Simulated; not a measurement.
# Be4Te4OLa, PBE: a self-consistent calculation at fixed positions

Program: an electronic-structure code (development build), plane waves with its own PAW datasets. The cell is a stack of two films. It was generated, and needn't be a real material.

## Input

Lengths are in Å, energies in eV and positions fractional. Keys for the starting density, mixing and convergence are left out.

```yaml
crystal:
  lattice:
    - [3.953211, -0.009469, 0.003899]
    - [0.009469, -3.821638, 0.026543]
    - [0.014706, -0.100122, 14.729664]
  atoms:
    - { symbol: Be, position: [0.120518, 0.600199, 0.067042] }
    - { symbol: Be, position: [0.540997, 0.040674, 0.234779] }
    - { symbol: Be, position: [0.104905, 0.508693, 0.425375] }
    - { symbol: Be, position: [0.616504, 0.024527, 0.631512] }
    - { symbol: Te, position: [0.074225, 0.07561, 0.148677] }
    - { symbol: Te, position: [0.615103, 0.592478, 0.334876] }
    - { symbol: Te, position: [0.114029, 0.100063, 0.536955] }
    - { symbol: Te, position: [0.617787, 0.659305, 0.712809] }
    - { symbol: O, position: [0.53282, 0.078837, 0.906321] }
    - { symbol: La, position: [0.962079, 0.546266, 0.899421] }
kpoints:
  mp_grid: { grid: [5, 5, 2], shift: [0.0, 0.0, 0.0] }
magnetization:
  spin_polarized: false
scf:
  occupations: { method: fermi_dirac }
  lower_state_search: "off"
hamiltonian:
  pseudopotentials: { kind: paw }
  xc: pbe
basis:
  ecutwfc: 420
```

## Result

- Free energy: -35107.7695 eV per cell, -3510.7769 eV per atom (its zero depends on the PAW datasets)
- Energy extrapolated to zero smearing: -35107.7094 eV per cell
- Valence electrons: 89
- k-points at the start of the run: 26
- Spin: not polarised

Electrons near each atom are the smooth valence density's integral over a sphere (radii in Å: Be 1.31, Te 1.40, O 0.95, La 1.40). The spheres may overlap, only waves up to 11 Å⁻¹ are summed, and the values aren't ionic charges.

| Atom | Electrons |
|---|---|
| Be 1 | 2.05 |
| Be 2 | 2.13 |
| Be 3 | 1.97 |
| Be 4 | 2.82 |
| Te 5 | 14.40 |
| Te 6 | 14.32 |
| Te 7 | 14.28 |
| Te 8 | 14.47 |
| O 9 | 5.50 |
| La 10 | 8.19 |

Long-wave Fourier components of the smooth valence density, as its integral over the cell times exp(-iG·r), in electrons:

| h k l | d, Å | Re | Im |
|---|---|---|---|
| 0 0 1 | 14.729 | -5.15 | 0.20 |
| 0 0 2 | 7.364 | -5.91 | -2.07 |
| 0 0 3 | 4.910 | -3.24 | 5.45 |
| 1 0 0 | 3.953 | 2.07 | 4.82 |
| 0 1 0 | 3.821 | 2.86 | 3.38 |
| 1 0 1 | 3.820 | -1.05 | -6.67 |
| 1 0 -1 | 3.816 | 9.96 | 6.95 |
| 0 1 1 | 3.711 | -3.64 | -6.00 |
| 0 1 -1 | 3.687 | 8.22 | 1.61 |
| 0 0 4 | 3.682 | -9.97 | 3.97 |
| 1 0 2 | 3.486 | 4.35 | -30.0 |
| 1 0 -2 | 3.480 | 28.5 | 0.35 |
| 0 1 2 | 3.411 | 5.35 | -34.0 |
| 0 1 -2 | 3.373 | 19.9 | 4.49 |

This state isn't known to be the ground state.
